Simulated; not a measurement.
# NaF2H, LC-ωPBE: a self-consistent calculation at fixed positions

Program: an electronic-structure code (development build), plane waves with its own PAW datasets. The cell is strained, with displaced atoms. It was generated, and needn't be a real material.

## Input

Lengths are in Å, energies in eV and positions fractional. Keys for the starting density, mixing and convergence are left out.

```yaml
crystal:
  lattice:
    - [-0.003768, -1.820322, 2.855037]
    - [1.1228, -1.407493, -2.861284]
    - [5.03146, 0.067125, 0.035588]
  atoms:
    - { symbol: Na, position: [0.998585, 0.987949, 0.031265] }
    - { symbol: F, position: [0.545195, 0.131924, 0.253156] }
    - { symbol: F, position: [0.43374, 0.796573, 0.753533] }
    - { symbol: H, position: [0.527682, 0.012674, 0.489392] }
kpoints:
  mp_grid: { grid: [4, 4, 3], shift: [0, 0, 0] }
magnetization:
  spin_polarized: false
scf:
  occupations: { method: fermi_dirac }
hamiltonian:
  pseudopotentials: { kind: paw }
  xc: lc_wpbe
basis:
  ecutwfc: 420
```

## Result

The hybrid ran on the mesh above. Its free energy and density were then corrected to a 6×7×4 mesh, by adding the change that a PBE run showed between the two meshes.

- Free energy: -3125.9873 eV per cell, -781.4968 eV per atom (its zero depends on the PAW datasets)
- Valence electrons: 24
- k-points at the start of the run: 26
- Spin: not polarised

Electrons near each atom are the smooth valence density's integral over a sphere (radii in Å: Na 1.40, F 0.96, H 0.66). The spheres may overlap, only waves up to 11 Å⁻¹ are summed, and the values aren't ionic charges.

| Atom | Electrons |
|---|---|
| Na 1 | 8.49 |
| F 2 | 6.81 |
| F 3 | 6.76 |
| H 4 | 0.81 |

Long-wave Fourier components of the smooth valence density, as its integral over the cell times exp(-iG·r), in electrons:

| h k l | d, Å | Re | Im |
|---|---|---|---|
| 0 0 1 | 4.682 | 6.89 | -1.47 |
| 1 0 0 | 2.899 | -4.03 | -0.55 |
| 0 1 1 | 2.868 | -3.10 | -2.69 |
| 1 -1 0 | 2.863 | -2.01 | 0.91 |
| 0 1 0 | 2.742 | 11.9 | 1.63 |
| 1 0 1 | 2.702 | 10.2 | -1.06 |
| 1 -1 -1 | 2.690 | 13.3 | -0.15 |
| 0 0 2 | 2.341 | -3.61 | -1.84 |
| 1 0 -1 | 2.281 | 2.91 | 0.85 |
| 1 -1 1 | 2.252 | 0.16 | -0.46 |
| 0 1 2 | 2.229 | 1.42 | -2.56 |
| 0 1 -1 | 2.059 | 12.0 | 3.28 |
| 1 -1 -2 | 2.018 | 11.0 | 1.09 |
| 1 0 2 | 2.015 | 12.3 | -1.84 |

This state isn't known to be the ground state.
